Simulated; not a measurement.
# O2Ge2Zn2, PBEsol: a self-consistent calculation at fixed positions

Program: an electronic-structure code (development build), plane waves with its own PAW datasets. The cell is a known structure type with other elements put in, then strained and with its atoms displaced. It was generated, and needn't be a real material.

## Input

Lengths are in Å, energies in eV and positions fractional. Keys for the starting density, mixing and convergence are left out.

```yaml
crystal:
  lattice:
    - [3.556975, -0.000532, -0.010743]
    - [-0.000532, 3.561411, 0.000158]
    - [-0.020256, 0.000297, 6.709921]
  atoms:
    - { symbol: O, position: [0.743608, 0.254619, 0.991176] }
    - { symbol: O, position: [0.249509, 0.761329, 0.996066] }
    - { symbol: Ge, position: [0.254407, 0.249646, 0.258034] }
    - { symbol: Ge, position: [0.755478, 0.748544, 0.739982] }
    - { symbol: Zn, position: [0.251898, 0.243501, 0.659946] }
    - { symbol: Zn, position: [0.741433, 0.737192, 0.34496] }
kpoints:
  mp_grid: { grid: [5, 5, 3], shift: [0.0, 0.5, 0.5] }
magnetization:
  spin_polarized: false
scf:
  occupations: { method: fermi_dirac }
  lower_state_search: "off"
hamiltonian:
  pseudopotentials: { kind: paw }
  xc: pbesol
basis:
  ecutwfc: 420
```

## Result

- Free energy: -16183.6889 eV per cell, -2697.2815 eV per atom (its zero depends on the PAW datasets)
- Energy extrapolated to zero smearing: -16183.6378 eV per cell
- Valence electrons: 64
- k-points at the start of the run: 38
- Spin: not polarised

Electrons near each atom are the smooth valence density's integral over a sphere (radii in Å: O 0.95, Ge 1.40, Zn 1.40). The spheres may overlap, only waves up to 11 Å⁻¹ are summed, and the values aren't ionic charges.

| Atom | Electrons |
|---|---|
| O 1 | 5.33 |
| O 2 | 5.33 |
| Ge 3 | 12.75 |
| Ge 4 | 12.79 |
| Zn 5 | 11.31 |
| Zn 6 | 11.31 |

Long-wave Fourier components of the smooth valence density, as its integral over the cell times exp(-iG·r), in electrons:

| h k l | d, Å | Re | Im |
|---|---|---|---|
| 0 0 1 | 6.710 | -2.14 | 0.63 |
| 0 1 0 | 3.561 | -0.24 | -0.03 |
| 1 0 0 | 3.557 | -0.71 | -0.02 |
| 0 0 2 | 3.355 | -17.8 | 0.71 |
| 1 0 -1 | 3.151 | 5.54 | -1.25 |
| 0 1 1 | 3.146 | -4.73 | 0.43 |
| 0 1 -1 | 3.146 | 5.52 | -1.10 |
| 1 0 1 | 3.135 | -5.23 | 0.56 |
| 1 -1 0 | 2.517 | 24.6 | -1.77 |
| 1 1 0 | 2.516 | -24.5 | -1.01 |
| 1 0 -2 | 2.448 | 11.8 | 0.81 |
| 0 1 2 | 2.442 | -11.0 | -0.36 |
| 0 1 -2 | 2.442 | 11.6 | 1.28 |
| 1 0 2 | 2.433 | -11.7 | 0.04 |

This state isn't known to be the ground state.
